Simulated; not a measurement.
# NaBeH3, Hartree-Fock: a self-consistent calculation at fixed positions

Program: an electronic-structure code (development build), plane waves with its own PAW datasets. The cell matches entry 4343940 of the Crystallography Open Database, at 1.018 times its volume per atom.

## Input

Lengths are in Å, energies in eV and positions fractional. Keys for the starting density, mixing and convergence are left out.

```yaml
crystal:
  lattice:
    - [3.285401, 0.0, 0.0]
    - [0.0, 3.285401, 0.0]
    - [0.0, 0.0, 3.285401]
  atoms:
    - { symbol: Na, position: [0.5, 0.5, 0.5] }
    - { symbol: Be, position: [0.0, 0.0, 0.0] }
    - { symbol: H, position: [0.0, 0.0, 0.5] }
    - { symbol: H, position: [0.5, 0.0, 0.0] }
    - { symbol: H, position: [0.0, 0.5, 0.0] }
kpoints:
  mp_grid: { grid: [4, 4, 4], shift: [0, 0, 0] }
magnetization:
  spin_polarized: false
scf:
  occupations: { method: fermi_dirac }
hamiltonian:
  pseudopotentials: { kind: paw }
  xc: hf
basis:
  ecutwfc: 420
```

## Result

The hybrid ran on the mesh above. Its free energy and density were then corrected to a 6×6×6 mesh, by adding the change that a PBE run showed between the two meshes.

- Free energy: -1613.5103 eV per cell, -322.7021 eV per atom (its zero depends on the PAW datasets)
- Valence electrons: 14
- k-points at the start of the run: 10
- Spin: not polarised

Electrons near each atom are the smooth valence density's integral over a sphere (radii in Å: Na 1.40, Be 1.31, H 0.66). The spheres may overlap, only waves up to 11 Å⁻¹ are summed, and the values aren't ionic charges.

| Atom | Electrons |
|---|---|
| Na 1 | 8.43 |
| Be 2 | 2.09 |
| H 3 | 0.76 |
| H 4 | 0.76 |
| H 5 | 0.76 |

Long-wave Fourier components of the smooth valence density, as its integral over the cell times exp(-iG·r), in electrons:

| h k l | d, Å | Re | Im |
|---|---|---|---|
| 0 0 1 | 3.285 | -5.47 | 0.00 |
| 0 1 0 | 3.285 | -5.47 | 0.00 |
| 1 0 0 | 3.285 | -5.47 | 0.00 |
| 0 1 1 | 2.323 | 5.38 | 0.00 |
| 0 1 -1 | 2.323 | 5.38 | 0.00 |
| 1 0 1 | 2.323 | 5.38 | 0.00 |
| 1 0 -1 | 2.323 | 5.38 | 0.00 |
| 1 1 0 | 2.323 | 5.38 | 0.00 |
| 1 -1 0 | 2.323 | 5.38 | 0.00 |
| 1 1 1 | 1.897 | -6.63 | 0.00 |
| 1 1 -1 | 1.897 | -6.63 | 0.00 |
| 1 -1 1 | 1.897 | -6.63 | 0.00 |
| 1 -1 -1 | 1.897 | -6.63 | 0.00 |
| 0 0 2 | 1.643 | 5.57 | 0.00 |

This state isn't known to be the ground state.
